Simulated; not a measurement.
# S2NaPd2, PBE with spin-orbit coupling: a self-consistent calculation at fixed positions

Program: an electronic-structure code (development build), plane waves with its own PAW datasets. The cell is a known structure type with other elements put in, then strained and with its atoms displaced. It was generated, and needn't be a real material.

## Input

Lengths are in Å, energies in eV and positions fractional. Keys for the starting density, mixing and convergence are left out.

```yaml
crystal:
  lattice:
    - [-0.002051, 3.754365, -0.004847]
    - [3.748765, -0.002051, 0.012004]
    - [1.853046, 1.884359, -6.304063]
  atoms:
    - { symbol: S, position: [0.37444, 0.350816, 0.27317] }
    - { symbol: S, position: [0.634259, 0.631796, 0.722959] }
    - { symbol: Na, position: [0.984588, 0.007937, 0.000493] }
    - { symbol: Pd, position: [0.746247, 0.25468, 0.500537], spin: 1, spin_axis: [0.27109, 0.27567, -0.92224] }
    - { symbol: Pd, position: [0.252412, 0.755996, 0.499599], spin: 1, spin_axis: [0.27109, 0.27567, -0.92224] }
kpoints:
  mp_grid: { grid: [5, 5, 3], shift: [0.5, 0.0, 0.5] }
magnetization:
  noncollinear: true
  spin_orbit: true
scf:
  occupations: { method: cold, width: 0.0554 }
hamiltonian:
  pseudopotentials: { kind: paw_fr }
  xc: pbe
basis:
  ecutwfc: 420
```

## Result

- Free energy: -17241.2620 eV per cell, -3448.2524 eV per atom (its zero depends on the PAW datasets)
- Energy extrapolated to zero smearing: -17241.2623 eV per cell
- Valence electrons: 57
- k-points at the start of the run: 75
- Spin: spinor wavefunctions, with every site's spin moment under 0.01 μB

Electrons near each atom are the smooth valence density's integral over a sphere (radii in Å: S 1.32, Na 1.40, Pd 1.40). The spheres may overlap, only waves up to 11 Å⁻¹ are summed, and the values aren't ionic charges.

| Atom | Electrons |
|---|---|
| S 1 | 5.57 |
| S 2 | 5.59 |
| Na 3 | 8.18 |
| Pd 4 | 17.74 |
| Pd 5 | 17.74 |

Long-wave Fourier components of the smooth valence density, as its integral over the cell times exp(-iG·r), in electrons:

| h k l | d, Å | Re | Im |
|---|---|---|---|
| 0 0 1 | 6.308 | -25.7 | -0.03 |
| 1 0 1 | 3.601 | 3.31 | 0.74 |
| 0 1 0 | 3.600 | 2.88 | -0.60 |
| 1 0 0 | 3.596 | 1.87 | 0.81 |
| 0 1 1 | 3.587 | 2.56 | -0.67 |
| 0 0 2 | 3.154 | 25.5 | -0.20 |
| 0 1 -1 | 2.807 | 10.2 | -0.14 |
| 1 0 2 | 2.804 | 10.1 | 0.57 |
| 1 0 -1 | 2.797 | 10.6 | 0.50 |
| 0 1 2 | 2.789 | 10.1 | -0.07 |
| 1 -1 0 | 2.654 | -10.6 | -0.21 |
| 1 1 1 | 2.651 | -10.5 | 1.06 |
| 1 -1 1 | 2.452 | 24.6 | 1.65 |
| 1 1 0 | 2.446 | 24.9 | -0.30 |

This state isn't known to be the ground state.
